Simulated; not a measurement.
# TiInAu2, a composed functional: a self-consistent calculation at fixed positions

Program: an electronic-structure code (development build), plane waves with its own PAW datasets. The cell is strained, with displaced atoms. It was generated, and needn't be a real material.

## Input

Lengths are in Å, energies in eV and positions fractional. Keys for the starting density, mixing and convergence are left out.

```yaml
crystal:
  lattice:
    - [-0.007491, 3.229545, 3.246471]
    - [3.221643, 0.00234, 3.236641]
    - [3.232095, 3.230166, -0.008112]
  atoms:
    - { symbol: Ti, position: [0.48067, 0.541351, 0.450698] }
    - { symbol: In, position: [0.996651, 0.962985, 0.959169] }
    - { symbol: Au, position: [0.258209, 0.178435, 0.279406] }
    - { symbol: Au, position: [0.817308, 0.7118, 0.680971] }
kpoints:
  mp_grid: { grid: [5, 5, 5], shift: [0.0, 0.0, 0.5] }
magnetization:
  spin_polarized: false
scf:
  occupations: { method: gaussian, width: 0.0119 }
  lower_state_search: "off"
hamiltonian:
  pseudopotentials: { kind: paw }
  xc: { exchange: { slater: 0.73, pbe: 0.27 }, correlation: lda }
basis:
  ecutwfc: 420
```

## Result

- Free energy: -33913.7977 eV per cell, -8478.4494 eV per atom (its zero depends on the PAW datasets)
- Energy extrapolated to zero smearing: -33913.7976 eV per cell
- Valence electrons: 63
- k-points at the start of the run: 63
- Spin: not polarised

Electrons near each atom are the smooth valence density's integral over a sphere (radii in Å: Ti 1.40, In 1.40, Au 1.40). The spheres may overlap, only waves up to 11 Å⁻¹ are summed, and the values aren't ionic charges.

| Atom | Electrons |
|---|---|
| Ti 1 | 11.10 |
| In 2 | 11.80 |
| Au 3 | 18.16 |
| Au 4 | 18.13 |

Long-wave Fourier components of the smooth valence density, as its integral over the cell times exp(-iG·r), in electrons:

| h k l | d, Å | Re | Im |
|---|---|---|---|
| 0 0 1 | 3.743 | -7.75 | -1.36 |
| 1 0 0 | 3.742 | 5.45 | -2.06 |
| 1 1 1 | 3.730 | -0.07 | 3.04 |
| 0 1 0 | 3.727 | 3.21 | 5.27 |
| 1 1 0 | 3.246 | -8.34 | -1.65 |
| 0 1 1 | 3.231 | -6.96 | -6.93 |
| 1 0 1 | 3.229 | -9.84 | 8.29 |
| 1 0 -1 | 2.296 | 25.3 | -7.79 |
| 2 1 1 | 2.290 | 27.3 | 4.39 |
| 0 1 -1 | 2.288 | 25.8 | 0.28 |
| 1 1 2 | 2.285 | 24.4 | 12.2 |
| 1 2 1 | 2.283 | 24.1 | 12.7 |
| 1 -1 0 | 2.283 | 25.0 | -8.54 |
| 2 1 0 | 1.958 | -6.47 | 2.13 |

This state isn't known to be the ground state.
